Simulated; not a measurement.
# Ir4B4Y2, PBE: a self-consistent calculation at fixed positions

Program: an electronic-structure code (development build), plane waves with its own PAW datasets. The cell is a slab in vacuum. It was generated, and needn't be a real material.

## Input

Lengths are in Å, energies in eV and positions fractional. Keys for the starting density, mixing and convergence are left out.

```yaml
crystal:
  lattice:
    - [5.598863, 0.0, 0.0]
    - [-2.527861, -5.064115, 0.0]
    - [0.0, 0.0, 13.136678]
  atoms:
    - { symbol: Ir, position: [0.103611, 0.182854, 0.364424] }
    - { symbol: Ir, position: [0.586718, 0.701034, 0.176893] }
    - { symbol: Ir, position: [0.158401, 0.714844, 0.370495] }
    - { symbol: Ir, position: [0.113481, 0.723457, 0.163365] }
    - { symbol: B, position: [0.766385, 0.528371, 0.050193] }
    - { symbol: B, position: [0.438853, 0.913048, 0.051219] }
    - { symbol: B, position: [0.952147, 0.901809, 0.27326] }
    - { symbol: B, position: [0.317246, 0.546168, 0.264501] }
    - { symbol: "Y", position: [0.072438, 0.183102, 0.05907] }
    - { symbol: "Y", position: [0.600637, 0.22134, 0.255199] }
kpoints:
  mp_grid: { grid: [4, 4, 1], shift: [0.5, 0.0, 0.0] }
magnetization:
  spin_polarized: false
scf:
  occupations: { method: fermi_dirac }
  lower_state_search: "off"
hamiltonian:
  pseudopotentials: { kind: paw }
  xc: pbe
basis:
  ecutwfc: 420
```

## Result

- Free energy: -56057.6885 eV per cell, -5605.7689 eV per atom (its zero depends on the PAW datasets)
- Energy extrapolated to zero smearing: -56057.5680 eV per cell
- Valence electrons: 102
- k-points at the start of the run: 8
- Spin: not polarised

Electrons near each atom are the smooth valence density's integral over a sphere (radii in Å: Ir 1.40, B 1.15, Y 1.40). The spheres may overlap, only waves up to 11 Å⁻¹ are summed, and the values aren't ionic charges.

| Atom | Electrons |
|---|---|
| Ir 1 | 16.09 |
| Ir 2 | 16.41 |
| Ir 3 | 15.90 |
| Ir 4 | 16.15 |
| B 5 | 2.29 |
| B 6 | 2.35 |
| B 7 | 3.26 |
| B 8 | 3.54 |
| Y 9 | 8.65 |
| Y 10 | 8.76 |

Long-wave Fourier components of the smooth valence density, as its integral over the cell times exp(-iG·r), in electrons:

| h k l | d, Å | Re | Im |
|---|---|---|---|
| 0 0 1 | 13.137 | 7.75 | -75.1 |
| 0 0 2 | 6.568 | -22.3 | -2.71 |
| 0 1 0 | 5.064 | 0.20 | 16.4 |
| 1 0 0 | 5.009 | 17.0 | -20.5 |
| 1 -1 0 | 4.787 | -0.50 | 1.16 |
| 0 1 1 | 4.725 | 13.3 | 8.11 |
| 0 1 -1 | 4.725 | -17.6 | 5.30 |
| 1 0 1 | 4.681 | -20.8 | 1.03 |
| 1 0 -1 | 4.681 | 5.95 | 18.6 |
| 1 -1 1 | 4.498 | 2.72 | 2.78 |
| 1 -1 -1 | 4.498 | 3.55 | -0.43 |
| 0 0 3 | 4.379 | 2.98 | -12.7 |
| 0 1 2 | 4.011 | 19.5 | -4.81 |
| 0 1 -2 | 4.011 | -12.2 | -15.9 |

This state isn't known to be the ground state.
